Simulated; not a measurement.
# Sb4Na4Ti4O2, PBE: a self-consistent calculation at fixed positions

Program: an electronic-structure code (development build), plane waves with its own PAW datasets. The cell matches entry 1521710 of the Crystallography Open Database, at 0.963 times its volume per atom.

## Input

Lengths are in Å, energies in eV and positions fractional. Keys for the starting density, mixing and convergence are left out.

```yaml
crystal:
  lattice:
    - [-4.10115084, 4.10115084, 16.35277905]
    - [2.05057542, -2.05057542, 8.17638953]
    - [2.05057542, 2.05057542, -8.17638953]
  atoms:
    - { symbol: Sb, position: [0.060745, 0.12149, 0.0], spin: 0.6 }
    - { symbol: Sb, position: [0.560745, 0.12149, 0.0], spin: 0.6 }
    - { symbol: Sb, position: [0.439255, 0.87851, 0.0], spin: 0.6 }
    - { symbol: Sb, position: [0.939255, 0.87851, 0.0], spin: 0.6 }
    - { symbol: Na, position: [0.1594, 0.3188, 0.0], spin: 0.6 }
    - { symbol: Na, position: [0.6594, 0.3188, 0.0], spin: 0.6 }
    - { symbol: Na, position: [0.3406, 0.6812, 0.0], spin: 0.6 }
    - { symbol: Na, position: [0.8406, 0.6812, 0.0], spin: 0.6 }
    - { symbol: Ti, position: [0.25, 0.0, 0.5], spin: 0.22 }
    - { symbol: Ti, position: [0.75, 0.0, 0.5], spin: -0.22 }
    - { symbol: Ti, position: [0.0, 0.5, 0.5], spin: 0.22 }
    - { symbol: Ti, position: [0.5, 0.5, 0.5], spin: -0.22 }
    - { symbol: O, position: [0.25, 0.5, 0.0], spin: 0.6 }
    - { symbol: O, position: [0.75, 0.5, 0.0], spin: 0.6 }
kpoints:
  mp_grid: { grid: [3, 5, 6], shift: [0.0, 0.0, 0.0] }
magnetization:
  spin_polarized: true
scf:
  occupations: { method: fermi_dirac, width: 0.0402 }
  lower_state_search: "off"
hamiltonian:
  pseudopotentials: { kind: paw }
  xc: pbe
basis:
  ecutwfc: 420
```

## Result

- Free energy: -43027.2970 eV per cell, -3073.3784 eV per atom (its zero depends on the PAW datasets)
- Valence electrons: 156
- Spin: collinear
- Total spin moment of the cell: about 0.0 μB

Electrons near each atom are the smooth valence density's integral over a sphere (radii in Å: Sb 1.40, Na 1.40, Ti 1.40, O 0.95). The spheres may overlap, only waves up to 11 Å⁻¹ are summed, and the values aren't ionic charges. The spin moments are the program's own, from other spheres that don't overlap.

| Atom | Electrons | Spin moment, μB |
|---|---|---|
| Sb 1 | 13.31 | 0.00 |
| Sb 2 | 13.31 | 0.00 |
| Sb 3 | 13.31 | 0.00 |
| Sb 4 | 13.31 | 0.00 |
| Na 5 | 8.33 | 0.00 |
| Na 6 | 8.33 | 0.00 |
| Na 7 | 8.33 | 0.00 |
| Na 8 | 8.33 | 0.00 |
| Ti 9 | 11.16 | 0.20 |
| Ti 10 | 11.16 | -0.20 |
| Ti 11 | 11.16 | 0.00 |
| Ti 12 | 11.16 | 0.00 |
| O 13 | 5.74 | 0.00 |
| O 14 | 5.74 | 0.00 |

Long-wave Fourier components of the smooth valence density, as its integral over the cell times exp(-iG·r), in electrons:

| h k l | d, Å | Re | Im |
|---|---|---|---|
| 2 1 -1 | 8.176 | 36.2 | 0.00 |
| 4 2 -2 | 4.088 | -3.05 | 0.00 |
| 0 1 -1 | 3.978 | 9.20 | 0.00 |
| 0 1 0 | 3.978 | 9.20 | 0.00 |
| 2 0 -1 | 3.978 | 9.20 | 0.00 |
| 2 0 0 | 3.978 | 9.20 | 0.00 |
| 2 2 -2 | 3.277 | -7.98 | 0.00 |
| 2 2 -1 | 3.277 | -7.97 | 0.00 |
| 4 1 -2 | 3.277 | -7.97 | 0.00 |
| 4 1 -1 | 3.277 | -7.98 | 0.00 |
| 0 0 1 | 2.900 | 41.3 | 0.00 |
| 2 -1 0 | 2.900 | 41.3 | 0.00 |
| 0 2 -1 | 2.733 | -33.7 | 0.00 |
| 2 1 -2 | 2.733 | -33.7 | 0.00 |

This state isn't known to be the ground state.
